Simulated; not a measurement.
# Cl6HfTe4, r2SCAN: a self-consistent calculation at fixed positions

Program: an electronic-structure code (development build), plane waves with its own PAW datasets. The cell is strained, with displaced atoms. It was generated, and needn't be a real material.

## Input

Lengths are in Å, energies in eV and positions fractional. Keys for the starting density, mixing and convergence are left out.

```yaml
crystal:
  lattice:
    - [6.913194, 0.053759, 0.019907]
    - [0.693086, 6.657631, -0.028142]
    - [2.022002, 1.949596, 7.307015]
  atoms:
    - { symbol: Cl, position: [0.120082, 0.64079, 0.106584] }
    - { symbol: Cl, position: [0.868965, 0.341653, 0.888325] }
    - { symbol: Hf, position: [0.997381, 0.999398, 0.997423] }
    - { symbol: Cl, position: [0.207861, 0.015951, 0.690875] }
    - { symbol: Cl, position: [0.774116, 0.96024, 0.309292] }
    - { symbol: Cl, position: [0.274302, 0.127367, 0.082191] }
    - { symbol: Cl, position: [0.724245, 0.870301, 0.919826] }
    - { symbol: Te, position: [0.489121, 0.428828, 0.289765] }
    - { symbol: Te, position: [0.500888, 0.566146, 0.725334] }
    - { symbol: Te, position: [0.274666, 0.695468, 0.465905] }
    - { symbol: Te, position: [0.724177, 0.340925, 0.531779] }
kpoints:
  mp_grid: { grid: [3, 3, 3], shift: [0.0, 0.5, 0.0] }
magnetization:
  spin_polarized: false
scf:
  occupations: { method: fermi_dirac }
  lower_state_search: "off"
hamiltonian:
  pseudopotentials: { kind: paw }
  xc: r2scan
basis:
  ecutwfc: 500
```

## Result

- Free energy: -50225.6329 eV per cell, -4565.9666 eV per atom (its zero depends on the PAW datasets)
- Energy extrapolated to zero smearing: -50225.6312 eV per cell
- Valence electrons: 132
- k-points at the start of the run: 14
- Spin: not polarised

Electrons near each atom are the smooth valence density's integral over a sphere (radii in Å: Cl 1.28, Hf 1.40, Te 1.40). The spheres may overlap, only waves up to 11 Å⁻¹ are summed, and the values aren't ionic charges.

| Atom | Electrons |
|---|---|
| Cl 1 | 6.25 |
| Cl 2 | 6.29 |
| Hf 3 | 23.94 |
| Cl 4 | 6.27 |
| Cl 5 | 6.25 |
| Cl 6 | 6.23 |
| Cl 7 | 6.26 |
| Te 8 | 14.01 |
| Te 9 | 14.03 |
| Te 10 | 13.98 |
| Te 11 | 14.06 |

Long-wave Fourier components of the smooth valence density, as its integral over the cell times exp(-iG·r), in electrons:

| h k l | d, Å | Re | Im |
|---|---|---|---|
| 0 0 1 | 7.310 | 6.24 | 0.52 |
| 1 0 0 | 6.664 | 0.28 | -0.04 |
| 0 1 0 | 6.438 | -0.78 | 1.68 |
| 1 0 1 | 5.658 | 29.3 | 1.26 |
| 0 1 1 | 5.577 | 34.0 | -1.21 |
| 1 1 1 | 4.842 | 13.2 | 5.12 |
| 1 1 0 | 4.734 | 60.1 | -0.97 |
| 1 -1 0 | 4.533 | 23.8 | -1.55 |
| 1 0 -1 | 4.418 | 38.8 | 0.05 |
| 0 1 -1 | 4.322 | 35.3 | -0.72 |
| 1 -1 -1 | 3.873 | 32.0 | 2.29 |
| 1 -1 1 | 3.833 | 27.3 | 3.39 |
| 0 0 2 | 3.655 | 19.2 | 2.77 |
| 1 0 2 | 3.595 | 24.3 | -0.88 |

This state isn't known to be the ground state.
